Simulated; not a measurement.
# VP, PBE: a self-consistent calculation at fixed positions

Program: an electronic-structure code (development build), plane waves with its own PAW datasets. The cell is a known structure type with other elements put in, at an estimated volume. It was generated, and needn't be a real material.

## Input

Lengths are in Å, energies in eV and positions fractional. Keys for the starting density, mixing and convergence are left out.

```yaml
crystal:
  lattice:
    - [0.0, 2.74663873, 2.74663873]
    - [2.74663873, 0.0, 2.74663873]
    - [2.74663873, 2.74663873, 0.0]
  atoms:
    - { symbol: V, position: [0.0, 0.0, 0.0], spin: 2.0 }
    - { symbol: P, position: [0.25, 0.25, 0.25] }
kpoints:
  mp_grid: { grid: [6, 6, 6], shift: [0.0, 0.0, 0.0] }
magnetization:
  spin_polarized: true
scf:
  occupations: { method: fermi_dirac, width: 0.0427 }
hamiltonian:
  pseudopotentials: { kind: paw }
  xc: pbe
basis:
  ecutwfc: 420
```

## Result

- Free energy: -3668.2505 eV per cell, -1834.1253 eV per atom (its zero depends on the PAW datasets)
- Energy extrapolated to zero smearing: -3668.2467 eV per cell
- Valence electrons: 18
- k-points at the start of the run: 16
- Spin: collinear
- Total spin moment of the cell: about 2.0 μB

Electrons near each atom are the smooth valence density's integral over a sphere (radii in Å: V 1.40, P 1.39). The spheres may overlap, only waves up to 11 Å⁻¹ are summed, and the values aren't ionic charges. The spin moments are the program's own, from other spheres that don't overlap.

| Atom | Electrons | Spin moment, μB |
|---|---|---|
| V 1 | 12.17 | 1.70 |
| P 2 | 4.78 | -0.12 |

Long-wave Fourier components of the smooth valence density, as the integral over the cell of the density times exp(-iG·r), in electrons:

| h k l | d, Å | Re | Im |
|---|---|---|---|
| 0 0 1 | 3.171 | 8.61 | -2.07 |
| 0 1 0 | 3.171 | 8.61 | -2.07 |
| 1 0 0 | 3.171 | 8.61 | -2.07 |
| 1 1 1 | 3.171 | 8.61 | 2.07 |
| 0 1 1 | 2.747 | 6.35 | 0.00 |
| 1 0 1 | 2.747 | 6.35 | 0.00 |
| 1 1 0 | 2.747 | 6.35 | 0.00 |
| 0 1 -1 | 1.942 | 5.81 | 0.00 |
| 1 0 -1 | 1.942 | 5.81 | 0.00 |
| 1 1 2 | 1.942 | 5.81 | 0.00 |
| 1 2 1 | 1.942 | 5.81 | 0.00 |
| 1 -1 0 | 1.942 | 5.81 | 0.00 |
| 2 1 1 | 1.942 | 5.81 | 0.00 |
| 0 1 2 | 1.656 | 4.44 | -0.15 |

This state isn't known to be the ground state.
